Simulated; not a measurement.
# Ir3Ni2Pb2, PBE with spin-orbit coupling: a self-consistent calculation at fixed positions

Program: an electronic-structure code (development build), plane waves with its own PAW datasets. The cell is a known structure type with other elements put in, at an estimated volume. It was generated, and needn't be a real material.

## Input

Lengths are in Å, energies in eV and positions fractional. Keys for the starting density, mixing and convergence are left out.

```yaml
crystal:
  lattice:
    - [2.687091, 4.654174, 0.0]
    - [-2.687091, 4.654174, 0.0]
    - [0.0, -3.102782, 4.556386]
  atoms:
    - { symbol: Ir, position: [0.0, 0.0, 0.5] }
    - { symbol: Ir, position: [0.5, 0.0, 0.5] }
    - { symbol: Ir, position: [0.0, 0.5, 0.5] }
    - { symbol: Ni, position: [0.2809, 0.2809, 0.8427] }
    - { symbol: Ni, position: [0.7191, 0.7191, 0.1573] }
    - { symbol: Pb, position: [0.5, 0.5, 0.5] }
    - { symbol: Pb, position: [0.0, 0.0, 0.0] }
kpoints:
  mp_grid: { grid: [4, 4, 4], shift: [0.0, 0.0, 0.5] }
magnetization:
  noncollinear: true
  spin_orbit: true
scf:
  occupations: { method: fermi_dirac }
hamiltonian:
  pseudopotentials: { kind: paw_fr }
  xc: pbe
basis:
  ecutwfc: 420
```

## Result

- Free energy: -71464.5972 eV per cell, -10209.2282 eV per atom (its zero depends on the PAW datasets)
- Energy extrapolated to zero smearing: -71464.5078 eV per cell
- Valence electrons: 115
- k-points at the start of the run: 10
- Spin: spinor wavefunctions, with every site's spin moment under 0.01 μB

Electrons near each atom are the smooth valence density's integral over a sphere (radii in Å: Ir 1.40, Ni 1.38, Pb 1.40). The spheres may overlap, only waves up to 11 Å⁻¹ are summed, and the values aren't ionic charges.

| Atom | Electrons |
|---|---|
| Ir 1 | 16.55 |
| Ir 2 | 16.55 |
| Ir 3 | 16.55 |
| Ni 4 | 18.44 |
| Ni 5 | 18.44 |
| Pb 6 | 12.40 |
| Pb 7 | 12.32 |

Long-wave Fourier components of the smooth valence density, as its integral over the cell times exp(-iG·r), in electrons:

| h k l | d, Å | Re | Im |
|---|---|---|---|
| 0 0 1 | 4.556 | -22.7 | 0.00 |
| 0 1 0 | 4.406 | 7.11 | 0.00 |
| 1 1 -1 | 4.406 | 7.11 | 0.00 |
| 1 0 0 | 4.406 | 7.11 | 0.00 |
| 0 1 -1 | 3.847 | -21.4 | 0.00 |
| 1 0 -1 | 3.847 | -21.4 | 0.00 |
| 1 1 0 | 3.847 | -21.4 | 0.00 |
| 0 1 1 | 2.755 | 23.3 | 0.00 |
| 1 0 1 | 2.755 | 23.3 | 0.00 |
| 1 1 -2 | 2.755 | 23.3 | 0.00 |
| 1 2 -1 | 2.687 | 30.0 | 0.00 |
| 1 -1 0 | 2.687 | 30.0 | 0.00 |
| 2 1 -1 | 2.687 | 30.0 | 0.00 |
| 0 1 -2 | 2.357 | -12.2 | 0.00 |

This state isn't known to be the ground state.
